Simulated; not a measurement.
# V2, r2SCAN0: a self-consistent calculation at fixed positions

Program: an electronic-structure code (development build), plane waves with its own PAW datasets. The cell is a crystal's, with a point defect. It was generated, and needn't be a real material.

## Input

Lengths are in Å, energies in eV and positions fractional. Keys for the starting density, mixing and convergence are left out.

```yaml
crystal:
  lattice:
    - [2.195039, 1.480205, -0.014895]
    - [2.199916, -1.487456, 0.003483]
    - [0.432595, 0.0265, -4.504918]
  atoms:
    - { symbol: V, position: [0.011422, 0.003929, 0.014929] }
    - { symbol: V, position: [0.523197, 0.508517, 0.480007] }
kpoints:
  mp_grid: { grid: [5, 5, 3], shift: [0, 0, 0] }
magnetization:
  spin_polarized: false
scf:
  occupations: { method: fermi_dirac }
hamiltonian:
  pseudopotentials: { kind: paw }
  xc: r2scan0
basis:
  ecutwfc: 500
```

## Result

The hybrid ran on the mesh above. Its free energy and density were then corrected to a 7×7×4 mesh, by adding the change that an r2SCAN run showed between the two meshes.

- Free energy: -5829.0537 eV per cell, -2914.5268 eV per atom (its zero depends on the PAW datasets)
- Valence electrons: 26
- k-points at the start of the run: 38
- Spin: not polarised

Electrons near each atom are the smooth valence density's integral over a sphere (radii in Å: V 1.40). The spheres may overlap, only waves up to 11 Å⁻¹ are summed, and the values aren't ionic charges.

| Atom | Electrons |
|---|---|
| V 1 | 12.26 |
| V 2 | 12.26 |

Long-wave Fourier components of the smooth valence density, as its integral over the cell times exp(-iG·r), in electrons:

| h k l | d, Å | Re | Im |
|---|---|---|---|
| 0 0 1 | 4.503 | 0.04 | -2.31 |
| 0 1 0 | 2.461 | 0.01 | 0.21 |
| 1 0 0 | 2.450 | 0.06 | 0.51 |
| 0 0 2 | 2.252 | 12.4 | 0.40 |
| 1 0 1 | 2.214 | 12.4 | -1.15 |
| 0 1 1 | 2.202 | 12.3 | -0.29 |
| 1 1 0 | 2.187 | 12.1 | -1.81 |
| 0 1 -1 | 2.120 | 11.8 | -0.65 |
| 1 0 -1 | 2.096 | 11.5 | -1.45 |
| 1 1 1 | 2.048 | -0.09 | -0.67 |
| 1 1 -1 | 1.895 | 0.27 | 1.66 |
| 1 0 2 | 1.715 | -0.13 | -1.66 |
| 0 1 2 | 1.700 | -0.01 | -1.83 |
| 1 1 2 | 1.652 | 8.49 | -0.99 |

This state isn't known to be the ground state.
